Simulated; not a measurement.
# In2ZnTe4, PBE: a self-consistent calculation at fixed positions

Program: an electronic-structure code (development build), plane waves with its own PAW datasets. The cell is disordered. It was generated, and needn't be a real material.

## Input

Lengths are in Å, energies in eV and positions fractional. Keys for the starting density, mixing and convergence are left out.

```yaml
crystal:
  lattice:
    - [6.656626, -0.820699, 1.45143]
    - [-0.229117, 5.179034, 0.265753]
    - [-1.236114, -0.371205, 7.07557]
  atoms:
    - { symbol: In, position: [0.497108, 0.663629, 0.616712] }
    - { symbol: In, position: [0.755026, 0.250578, 0.854378] }
    - { symbol: Zn, position: [0.798873, 0.295474, 0.306738] }
    - { symbol: Te, position: [0.542142, 0.707797, 0.092999] }
    - { symbol: Te, position: [0.318569, 0.175291, 0.328748] }
    - { symbol: Te, position: [0.998875, 0.74372, 0.583647] }
    - { symbol: Te, position: [0.060727, 0.748584, 0.046224] }
kpoints:
  mp_grid: { grid: [3, 4, 3], shift: [0.0, 0.5, 0.0] }
magnetization:
  spin_polarized: false
scf:
  occupations: { method: fermi_dirac }
  lower_state_search: "off"
hamiltonian:
  pseudopotentials: { kind: paw }
  xc: pbe
basis:
  ecutwfc: 420
```

## Result

- Free energy: -42433.1327 eV per cell, -6061.8761 eV per atom (its zero depends on the PAW datasets)
- Energy extrapolated to zero smearing: -42433.0428 eV per cell
- Valence electrons: 102
- k-points at the start of the run: 18
- Spin: not polarised

Electrons near each atom are the smooth valence density's integral over a sphere (radii in Å: In 1.40, Zn 1.40, Te 1.40). The spheres may overlap, only waves up to 11 Å⁻¹ are summed, and the values aren't ionic charges.

| Atom | Electrons |
|---|---|
| In 1 | 11.24 |
| In 2 | 11.24 |
| Zn 3 | 10.77 |
| Te 4 | 13.91 |
| Te 5 | 13.88 |
| Te 6 | 13.91 |
| Te 7 | 13.88 |

Long-wave Fourier components of the smooth valence density, as its integral over the cell times exp(-iG·r), in electrons:

| h k l | d, Å | Re | Im |
|---|---|---|---|
| 0 0 1 | 7.184 | 1.07 | -11.0 |
| 1 0 0 | 6.775 | 0.06 | 7.31 |
| 0 1 0 | 5.131 | -6.52 | 15.5 |
| 1 0 1 | 5.054 | -9.45 | 11.8 |
| 1 0 -1 | 4.812 | 7.75 | 1.58 |
| 1 -1 0 | 4.426 | -6.07 | -13.4 |
| 0 1 1 | 4.203 | -12.5 | 3.17 |
| 0 1 -1 | 4.148 | 11.9 | 10.9 |
| 1 1 0 | 3.821 | 13.8 | -3.14 |
| 1 -1 1 | 3.803 | -12.8 | 2.81 |
| 1 -1 -1 | 3.735 | -2.84 | 9.58 |
| 0 0 2 | 3.592 | 4.46 | -10.4 |
| 1 1 1 | 3.428 | -0.04 | 9.08 |
| 2 0 0 | 3.388 | 12.6 | 1.54 |

This state isn't known to be the ground state.
